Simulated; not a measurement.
# S4GeHgCu2, r2SCAN: a self-consistent calculation at fixed positions

Program: an electronic-structure code (development build), plane waves with its own PAW datasets. The cell is strained, with displaced atoms. It was generated, and needn't be a real material.

## Input

Lengths are in Å, energies in eV and positions fractional. Keys for the starting density, mixing and convergence are left out.

```yaml
crystal:
  lattice:
    - [-0.025901, 5.665317, -0.025634]
    - [5.682517, -0.025901, 0.020782]
    - [2.808345, 2.844332, -5.412088]
  atoms:
    - { symbol: S, position: [0.433113, 0.428885, 0.712944] }
    - { symbol: S, position: [0.623653, 0.128984, 0.276871] }
    - { symbol: S, position: [0.833948, 0.857554, 0.72064] }
    - { symbol: S, position: [0.187516, 0.576334, 0.247298] }
    - { symbol: Ge, position: [0.529207, 0.482247, 0.972787] }
    - { symbol: Hg, position: [0.060062, 0.023498, 0.973959] }
    - { symbol: Cu, position: [0.748824, 0.292948, 0.506057] }
    - { symbol: Cu, position: [0.221629, 0.777907, 0.482766] }
kpoints:
  mp_grid: { grid: [4, 4, 4], shift: [0.0, 0.0, 0.0] }
magnetization:
  spin_polarized: true
scf:
  occupations: { method: fermi_dirac }
hamiltonian:
  pseudopotentials: { kind: paw }
  xc: r2scan
basis:
  ecutwfc: 500
```

## Result

- Free energy: -35018.4715 eV per cell, -4377.3089 eV per atom (its zero depends on the PAW datasets)
- Energy extrapolated to zero smearing: -35018.4670 eV per cell
- Valence electrons: 96
- k-points at the start of the run: 36
- Spin: collinear, with every site's spin moment under 0.01 μB

Electrons near each atom are the smooth valence density's integral over a sphere (radii in Å: S 1.32, Ge 1.40, Hg 1.40, Cu 1.40). The spheres may overlap, only waves up to 11 Å⁻¹ are summed, and the values aren't ionic charges.

| Atom | Electrons |
|---|---|
| S 1 | 5.55 |
| S 2 | 5.25 |
| S 3 | 5.40 |
| S 4 | 5.35 |
| Ge 5 | 13.21 |
| Hg 6 | 18.47 |
| Cu 7 | 18.65 |
| Cu 8 | 18.45 |

Long-wave Fourier components of the smooth valence density, as the integral over the cell of the density times exp(-iG·r), in electrons:

| h k l | d, Å | Re | Im |
|---|---|---|---|
| 0 0 1 | 5.409 | -8.46 | 3.42 |
| 0 1 0 | 5.046 | 0.99 | -2.96 |
| 1 0 1 | 5.037 | -2.94 | -5.24 |
| 0 1 1 | 5.016 | 6.39 | -3.61 |
| 1 0 0 | 5.000 | 3.40 | -2.61 |
| 1 -1 0 | 4.030 | -4.78 | -13.9 |
| 1 1 1 | 3.994 | -5.70 | -2.49 |
| 1 -1 1 | 3.250 | 52.0 | 19.2 |
| 1 1 2 | 3.215 | 51.3 | -12.3 |
| 1 -1 -1 | 3.214 | 47.6 | -11.9 |
| 1 1 0 | 3.211 | 51.8 | -0.42 |
| 0 1 -1 | 3.055 | 3.26 | -2.77 |
| 1 0 2 | 3.055 | 11.2 | -1.63 |
| 0 1 2 | 3.035 | 0.37 | -0.26 |

This state isn't known to be the ground state.
